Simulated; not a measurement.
# V2Tb2Cd2Te6, a composed functional: a self-consistent calculation at fixed positions

Program: an electronic-structure code (development build), plane waves with its own PAW datasets. The cell is a known structure type with other elements put in, at an estimated volume. It was generated, and needn't be a real material.

## Input

Lengths are in Å, energies in eV and positions fractional. Keys for the starting density, mixing and convergence are left out.

```yaml
crystal:
  lattice:
    - [4.260715, 0.0, 0.0]
    - [2.130357, -7.951167, 0.0]
    - [0.0, 0.0, -11.1649]
  atoms:
    - { symbol: V, position: [0.74762, 0.50476, 0.25] }
    - { symbol: V, position: [0.25238, 0.49524, 0.75] }
    - { symbol: Tb, position: [0.0, 0.0, 0.5] }
    - { symbol: Tb, position: [0.0, 0.0, 0.0] }
    - { symbol: Cd, position: [0.45966, 0.08068, 0.25] }
    - { symbol: Cd, position: [0.54034, 0.91932, 0.75] }
    - { symbol: Te, position: [0.37584, 0.24832, 0.45335] }
    - { symbol: Te, position: [0.62416, 0.75168, 0.95335] }
    - { symbol: Te, position: [0.62416, 0.75168, 0.54665] }
    - { symbol: Te, position: [0.37584, 0.24832, 0.04665] }
    - { symbol: Te, position: [0.06404, 0.87192, 0.25] }
    - { symbol: Te, position: [0.93596, 0.12808, 0.75] }
kpoints:
  mp_grid: { grid: [5, 3, 2], shift: [0.5, 0.0, 0.0] }
magnetization:
  spin_polarized: false
scf:
  occupations: { method: fermi_dirac, width: 0.0109 }
  lower_state_search: standard
hamiltonian:
  pseudopotentials: { kind: paw }
  xc: { exchange: r2scan, correlation: pbesol }
basis:
  ecutwfc: 500
```

## Result

- Free energy: -84346.8417 eV per cell, -7028.9035 eV per atom (its zero depends on the PAW datasets)
- Energy extrapolated to zero smearing: -84346.8410 eV per cell
- Valence electrons: 200
- k-points at the start of the run: 16
- Spin: not polarised

Electrons near each atom are the smooth valence density's integral over a sphere (radii in Å: V 1.40, Tb 1.40, Cd 1.40, Te 1.40). The spheres may overlap, only waves up to 11 Å⁻¹ are summed, and the values aren't ionic charges.

| Atom | Electrons |
|---|---|
| V 1 | 11.41 |
| V 2 | 11.41 |
| Tb 3 | 16.88 |
| Tb 4 | 16.88 |
| Cd 5 | 18.97 |
| Cd 6 | 18.97 |
| Te 7 | 14.27 |
| Te 8 | 14.27 |
| Te 9 | 14.27 |
| Te 10 | 14.27 |
| Te 11 | 14.33 |
| Te 12 | 14.33 |

Long-wave Fourier components of the smooth valence density, as its integral over the cell times exp(-iG·r), in electrons:

| h k l | d, Å | Re | Im |
|---|---|---|---|
| 0 1 0 | 7.951 | 64.4 | 0.00 |
| 0 1 1 | 6.477 | -12.9 | 0.00 |
| 0 1 -1 | 6.477 | 12.9 | 0.00 |
| 0 0 2 | 5.582 | -7.01 | 0.00 |
| 0 1 2 | 4.569 | 4.37 | 0.00 |
| 0 1 -2 | 4.569 | 4.37 | 0.00 |
| 1 0 0 | 4.116 | -14.7 | 0.00 |
| 1 1 0 | 4.116 | -14.7 | 0.00 |
| 0 2 0 | 3.976 | 16.4 | 0.00 |
| 1 0 1 | 3.862 | -6.84 | 0.00 |
| 1 0 -1 | 3.862 | 6.84 | 0.00 |
| 1 1 1 | 3.862 | 6.84 | 0.00 |
| 1 1 -1 | 3.862 | -6.84 | 0.00 |
| 0 2 1 | 3.745 | -4.82 | 0.00 |

This state isn't known to be the ground state.
